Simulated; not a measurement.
# La6As6, a composed functional: a self-consistent calculation at fixed positions

Program: an electronic-structure code (development build), plane waves with its own PAW datasets. The cell is a slab in vacuum. It was generated, and needn't be a real material.

## Input

Lengths are in Å, energies in eV and positions fractional. Keys for the starting density, mixing and convergence are left out.

```yaml
crystal:
  lattice:
    - [4.279175, 0.0, 0.0]
    - [2.136847, -3.71416, 0.0]
    - [0.0, 0.0, 36.58567161]
  atoms:
    - { symbol: La, position: [0.230776, 0.252886, 0.28205874] }
    - { symbol: La, position: [0.576515, 0.592011, 0.38140039] }
    - { symbol: La, position: [0.923435, 0.910805, 0.47571191] }
    - { symbol: La, position: [0.192351, 0.257379, 0.56651383] }
    - { symbol: La, position: [0.542805, 0.641146, 0.66491659] }
    - { symbol: La, position: [0.883743, 0.927538, 0.76766861] }
    - { symbol: As, position: [0.571432, 0.572812, 0.23233139] }
    - { symbol: As, position: [0.911844, 0.91602, 0.32970121] }
    - { symbol: As, position: [0.266758, 0.207252, 0.42973839] }
    - { symbol: As, position: [0.557197, 0.622626, 0.51709024] }
    - { symbol: As, position: [0.916748, 0.917109, 0.61746052] }
    - { symbol: As, position: [0.242663, 0.267848, 0.70743488] }
kpoints:
  mp_grid: { grid: [5, 5, 1], shift: [0.5, 0.0, 0.0] }
magnetization:
  spin_polarized: false
scf:
  occupations: { method: fermi_dirac, width: 0.0421 }
  lower_state_search: "off"
hamiltonian:
  pseudopotentials: { kind: paw }
  xc: { exchange: slater, correlation: lyp }
efield:
  axis: 3
  dipole_correction: true
basis:
  ecutwfc: 420
```

## Result

- Free energy: -64466.8653 eV per cell, -5372.2388 eV per atom (its zero depends on the PAW datasets)
- Energy extrapolated to zero smearing: -64466.8381 eV per cell
- Valence electrons: 156
- k-points at the start of the run: 13
- Spin: not polarised

Electrons near each atom are the smooth valence density's integral over a sphere (radii in Å: La 1.40, As 1.40). The spheres may overlap, only waves up to 11 Å⁻¹ are summed, and the values aren't ionic charges.

| Atom | Electrons |
|---|---|
| La 1 | 8.20 |
| La 2 | 8.18 |
| La 3 | 8.29 |
| La 4 | 8.19 |
| La 5 | 8.26 |
| La 6 | 8.06 |
| As 7 | 13.74 |
| As 8 | 14.13 |
| As 9 | 14.21 |
| As 10 | 14.28 |
| As 11 | 14.17 |
| As 12 | 14.11 |

Long-wave Fourier components of the smooth valence density, as its integral over the cell times exp(-iG·r), in electrons:

| h k l | d, Å | Re | Im |
|---|---|---|---|
| 0 0 1 | 36.586 | -84.2 | -3.37 |
| 0 0 2 | 18.293 | -17.0 | -1.79 |
| 0 0 3 | 12.195 | 18.3 | 3.01 |
| 0 0 4 | 9.146 | 17.5 | 5.75 |
| 0 0 5 | 7.317 | -7.95 | -7.35 |
| 0 0 6 | 6.098 | -6.36 | -1.76 |
| 0 0 7 | 5.226 | -5.35 | 0.92 |
| 0 0 8 | 4.573 | 4.55 | 7.55 |
| 0 0 9 | 4.065 | 7.01 | 3.54 |
| 0 1 0 | 3.714 | 4.27 | 3.63 |
| 1 0 0 | 3.709 | -0.66 | -2.62 |
| 1 1 0 | 3.707 | -0.67 | -2.77 |
| 0 1 1 | 3.695 | -1.19 | 6.46 |
| 0 1 -1 | 3.695 | -11.2 | -11.1 |

This state isn't known to be the ground state.
